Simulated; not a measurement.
# C2Tb, a composed functional +U: a self-consistent calculation at fixed positions

Program: an electronic-structure code (development build), plane waves with its own PAW datasets. The cell is a known structure type with other elements put in, at an estimated volume. It was generated, and needn't be a real material.

## Input

Lengths are in Å, energies in eV and positions fractional. Keys for the starting density, mixing and convergence are left out.

```yaml
crystal:
  lattice:
    - [0.0, 3.62855729, 0.0]
    - [3.62855729, 0.0, 0.0]
    - [1.81427865, 1.81427865, -3.09187438]
  atoms:
    - { symbol: C, position: [0.388, 0.388, 0.224] }
    - { symbol: C, position: [0.612, 0.612, 0.776] }
    - { symbol: Tb, position: [0.0, 0.0, 0.0] }
kpoints:
  mp_grid: { grid: [6, 6, 6], shift: [0.0, 0.0, 0.0] }
magnetization:
  spin_polarized: false
scf:
  occupations: { method: fermi_dirac }
hamiltonian:
  pseudopotentials: { kind: paw }
  xc: { exchange: pbe, correlation: vwn5 }
  hubbard: { projectors: atomic, sites: [{ species: Tb, l: f, u_eff: 4.2 }] }
basis:
  ecutwfc: 420
```

## Result

- Free energy: -10526.0581 eV per cell, -3508.6860 eV per atom (its zero depends on the PAW datasets)
- Energy extrapolated to zero smearing: -10526.0249 eV per cell
- Valence electrons: 27
- k-points at the start of the run: 112 (the crystal's symmetry wasn't imposed)
- Spin: not polarised

Electrons near each atom are the smooth valence density's integral over a sphere (radii in Å: C 1.06, Tb 1.40). The spheres may overlap, only waves up to 11 Å⁻¹ are summed, and the values aren't ionic charges.

| Atom | Electrons |
|---|---|
| C 1 | 4.11 |
| C 2 | 4.11 |
| Tb 3 | 16.89 |

Eigenvalues of the Hubbard occupation matrices (for one spin):

- Tb 3 4f: 0.02 0.02 0.14 1.00 1.00 1.00 1.00

Long-wave Fourier components of the smooth valence density, as its integral over the cell times exp(-iG·r), in electrons:

| h k l | d, Å | Re | Im |
|---|---|---|---|
| 0 1 1 | 3.130 | 8.17 | 0.00 |
| 1 0 1 | 3.130 | 8.18 | 0.00 |
| 0 1 0 | 3.130 | 8.17 | 0.00 |
| 1 0 0 | 3.130 | 8.17 | 0.00 |
| 0 0 1 | 3.092 | 12.4 | 0.00 |
| 1 1 1 | 2.566 | 14.2 | 0.00 |
| 1 -1 0 | 2.566 | 14.2 | 0.00 |
| 1 1 2 | 1.974 | 7.86 | 0.00 |
| 1 -1 1 | 1.974 | 7.86 | 0.00 |
| 1 -1 -1 | 1.974 | 7.86 | 0.00 |
| 1 1 0 | 1.974 | 7.86 | 0.00 |
| 0 2 1 | 1.814 | 8.58 | 0.00 |
| 2 0 1 | 1.814 | 8.58 | 0.00 |
| 0 1 2 | 1.792 | 7.38 | 0.00 |

This state isn't known to be the ground state.
